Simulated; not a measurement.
# Cu6As2S8, r2SCAN: a self-consistent calculation at fixed positions

Program: an electronic-structure code (development build), plane waves with its own PAW datasets. The cell matches entry 9007517 of the Crystallography Open Database, at 1.031 times its volume per atom.

## Input

Lengths are in Å, energies in eV and positions fractional. Keys for the starting density, mixing and convergence are left out.

```yaml
crystal:
  lattice:
    - [7.483464, 0.0, 0.0]
    - [0.0, 6.502441, 0.0]
    - [0.0, 0.0, 6.217529]
  atoms:
    - { symbol: Cu, position: [0.0, 0.1514, 0.4983] }
    - { symbol: Cu, position: [0.5, 0.8486, 0.9983] }
    - { symbol: Cu, position: [0.2466, 0.3255, 0.9866] }
    - { symbol: Cu, position: [0.2534, 0.6745, 0.4866] }
    - { symbol: Cu, position: [0.7534, 0.3255, 0.9866] }
    - { symbol: Cu, position: [0.7466, 0.6745, 0.4866] }
    - { symbol: As, position: [0.0, 0.8268, 0.0] }
    - { symbol: As, position: [0.5, 0.1732, 0.5] }
    - { symbol: S, position: [0.0, 0.8226, 0.6454] }
    - { symbol: S, position: [0.5, 0.1774, 0.1454] }
    - { symbol: S, position: [0.0, 0.1436, 0.1166] }
    - { symbol: S, position: [0.5, 0.8564, 0.6166] }
    - { symbol: S, position: [0.2598, 0.3364, 0.6188] }
    - { symbol: S, position: [0.2402, 0.6636, 0.1188] }
    - { symbol: S, position: [0.7402, 0.3364, 0.6188] }
    - { symbol: S, position: [0.7598, 0.6636, 0.1188] }
kpoints:
  mp_grid: { grid: [3, 3, 3], shift: [0.5, 0.0, 0.0] }
magnetization:
  spin_polarized: false
scf:
  occupations: { method: gaussian, width: 0.0333 }
  lower_state_search: "off"
hamiltonian:
  pseudopotentials: { kind: paw }
  xc: r2scan
basis:
  ecutwfc: 500
```

## Result

- Free energy: -56767.2778 eV per cell, -3547.9549 eV per atom (its zero depends on the PAW datasets)
- Energy extrapolated to zero smearing: -56767.2778 eV per cell
- Valence electrons: 192
- k-points at the start of the run: 8
- Spin: not polarised

Electrons near each atom are the smooth valence density's integral over a sphere (radii in Å: Cu 1.40, As 1.40, S 1.32). The spheres may overlap, only waves up to 11 Å⁻¹ are summed, and the values aren't ionic charges.

| Atom | Electrons |
|---|---|
| Cu 1 | 18.56 |
| Cu 2 | 18.56 |
| Cu 3 | 18.67 |
| Cu 4 | 18.67 |
| Cu 5 | 18.67 |
| Cu 6 | 18.67 |
| As 7 | 14.56 |
| As 8 | 14.56 |
| S 9 | 5.50 |
| S 10 | 5.50 |
| S 11 | 5.50 |
| S 12 | 5.50 |
| S 13 | 5.47 |
| S 14 | 5.47 |
| S 15 | 5.47 |
| S 16 | 5.47 |

Long-wave Fourier components of the smooth valence density, as its integral over the cell times exp(-iG·r), in electrons:

| h k l | d, Å | Re | Im |
|---|---|---|---|
| 0 1 0 | 6.502 | 0.91 | 0.00 |
| 1 1 0 | 4.908 | 0.00 | -5.00 |
| 1 -1 0 | 4.908 | 0.00 | 5.00 |
| 1 0 1 | 4.782 | -5.76 | 0.10 |
| 1 0 -1 | 4.782 | -5.76 | -0.10 |
| 0 1 1 | 4.494 | 4.05 | -9.56 |
| 0 1 -1 | 4.494 | -4.05 | -9.56 |
| 1 1 1 | 3.853 | -7.63 | -0.33 |
| 1 1 -1 | 3.853 | -7.63 | 0.33 |
| 1 -1 1 | 3.853 | -7.63 | -0.33 |
| 1 -1 -1 | 3.853 | -7.63 | 0.33 |
| 2 0 0 | 3.742 | -9.38 | 0.00 |
| 0 2 0 | 3.251 | -67.2 | 0.00 |
| 2 1 0 | 3.243 | 66.9 | 0.00 |

This state isn't known to be the ground state.
